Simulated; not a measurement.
# YRh, PBE: a self-consistent calculation at fixed positions

Program: an electronic-structure code (development build), plane waves with its own PAW datasets. The cell is a known structure type with other elements put in, at an estimated volume. It was generated, and needn't be a real material.

## Input

Lengths are in Å, energies in eV and positions fractional. Keys for the starting density, mixing and convergence are left out.

```yaml
crystal:
  lattice:
    - [0.0, 2.729728, 2.729728]
    - [2.729728, 0.0, 2.729728]
    - [2.729728, 2.729728, 0.0]
  atoms:
    - { symbol: "Y", position: [0.5, 0.5, 0.5] }
    - { symbol: Rh, position: [0.0, 0.0, 0.0] }
kpoints:
  mp_grid: { grid: [6, 6, 6], shift: [0.0, 0.0, 0.0] }
magnetization:
  spin_polarized: false
scf:
  occupations: { method: fermi_dirac }
  lower_state_search: "off"
hamiltonian:
  pseudopotentials: { kind: paw }
  xc: pbe
basis:
  ecutwfc: 420
```

## Result

- Free energy: -10252.5155 eV per cell, -5126.2577 eV per atom (its zero depends on the PAW datasets)
- Energy extrapolated to zero smearing: -10252.5108 eV per cell
- Valence electrons: 28
- k-points at the start of the run: 16
- Spin: not polarised

Electrons near each atom are the smooth valence density's integral over a sphere (radii in Å: Y 1.40, Rh 1.40). The spheres may overlap, only waves up to 11 Å⁻¹ are summed, and the values aren't ionic charges.

| Atom | Electrons |
|---|---|
| Y 1 | 9.14 |
| Rh 2 | 16.46 |

Long-wave Fourier components of the smooth valence density, as its integral over the cell times exp(-iG·r), in electrons:

| h k l | d, Å | Re | Im |
|---|---|---|---|
| 0 0 1 | 3.152 | 5.66 | 0.00 |
| 0 1 0 | 3.152 | 5.66 | 0.00 |
| 1 0 0 | 3.152 | 5.66 | 0.00 |
| 1 1 1 | 3.152 | 5.66 | 0.00 |
| 0 1 1 | 2.730 | 14.6 | 0.00 |
| 1 0 1 | 2.730 | 14.6 | 0.00 |
| 1 1 0 | 2.730 | 14.6 | 0.00 |
| 0 1 -1 | 1.930 | 8.96 | 0.00 |
| 1 0 -1 | 1.930 | 8.96 | 0.00 |
| 1 1 2 | 1.930 | 8.96 | 0.00 |
| 1 2 1 | 1.930 | 8.96 | 0.00 |
| 1 -1 0 | 1.930 | 8.96 | 0.00 |
| 2 1 1 | 1.930 | 8.96 | 0.00 |
| 0 1 2 | 1.646 | 2.94 | 0.00 |

This state isn't known to be the ground state.
